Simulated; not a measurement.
# YbB6, BLYP: a self-consistent calculation at fixed positions

Program: an electronic-structure code (development build), plane waves with its own PAW datasets. The cell is a known structure type with other elements put in, at an estimated volume. It was generated, and needn't be a real material.

## Input

Lengths are in Å, energies in eV and positions fractional. Keys for the starting density, mixing and convergence are left out.

```yaml
crystal:
  lattice:
    - [3.92318172, 0.0, 0.0]
    - [0.0, 3.92318172, 0.0]
    - [0.0, 0.0, 3.92318172]
  atoms:
    - { symbol: Yb, position: [0.0, 0.0, 0.0] }
    - { symbol: B, position: [0.5, 0.5, 0.207] }
    - { symbol: B, position: [0.5, 0.5, 0.793] }
    - { symbol: B, position: [0.207, 0.5, 0.5] }
    - { symbol: B, position: [0.793, 0.5, 0.5] }
    - { symbol: B, position: [0.5, 0.207, 0.5] }
    - { symbol: B, position: [0.5, 0.793, 0.5] }
kpoints:
  mp_grid: { grid: [5, 5, 5], shift: [0.5, 0.5, 0.5] }
magnetization:
  spin_polarized: false
scf:
  occupations: { method: fermi_dirac }
  lower_state_search: "off"
hamiltonian:
  pseudopotentials: { kind: paw }
  xc: blyp
basis:
  ecutwfc: 420
```

## Result

- Free energy: -14757.7970 eV per cell, -2108.2567 eV per atom (its zero depends on the PAW datasets)
- Energy extrapolated to zero smearing: -14757.7565 eV per cell
- Valence electrons: 42
- k-points at the start of the run: 10
- Spin: not polarised

Electrons near each atom are the smooth valence density's integral over a sphere (radii in Å: Yb 1.40, B 1.15). The spheres may overlap, only waves up to 11 Å⁻¹ are summed, and the values aren't ionic charges.

| Atom | Electrons |
|---|---|
| Yb 1 | 22.07 |
| B 2 | 4.15 |
| B 3 | 4.15 |
| B 4 | 4.15 |
| B 5 | 4.15 |
| B 6 | 4.15 |
| B 7 | 4.15 |

Long-wave Fourier components of the smooth valence density, as its integral over the cell times exp(-iG·r), in electrons:

| h k l | d, Å | Re | Im |
|---|---|---|---|
| 0 0 1 | 3.923 | 11.8 | 0.00 |
| 0 1 0 | 3.923 | 11.8 | 0.00 |
| 1 0 0 | 3.923 | 11.8 | 0.00 |
| 0 1 1 | 2.774 | 16.9 | 0.00 |
| 0 1 -1 | 2.774 | 16.9 | 0.00 |
| 1 0 1 | 2.774 | 16.9 | 0.00 |
| 1 0 -1 | 2.774 | 16.9 | 0.00 |
| 1 1 0 | 2.774 | 16.9 | 0.00 |
| 1 -1 0 | 2.774 | 16.9 | 0.00 |
| 1 1 1 | 2.265 | 15.0 | 0.00 |
| 1 1 -1 | 2.265 | 15.0 | 0.00 |
| 1 -1 1 | 2.265 | 15.0 | 0.00 |
| 1 -1 -1 | 2.265 | 15.0 | 0.00 |
| 0 0 2 | 1.962 | 13.0 | 0.00 |

This state isn't known to be the ground state.
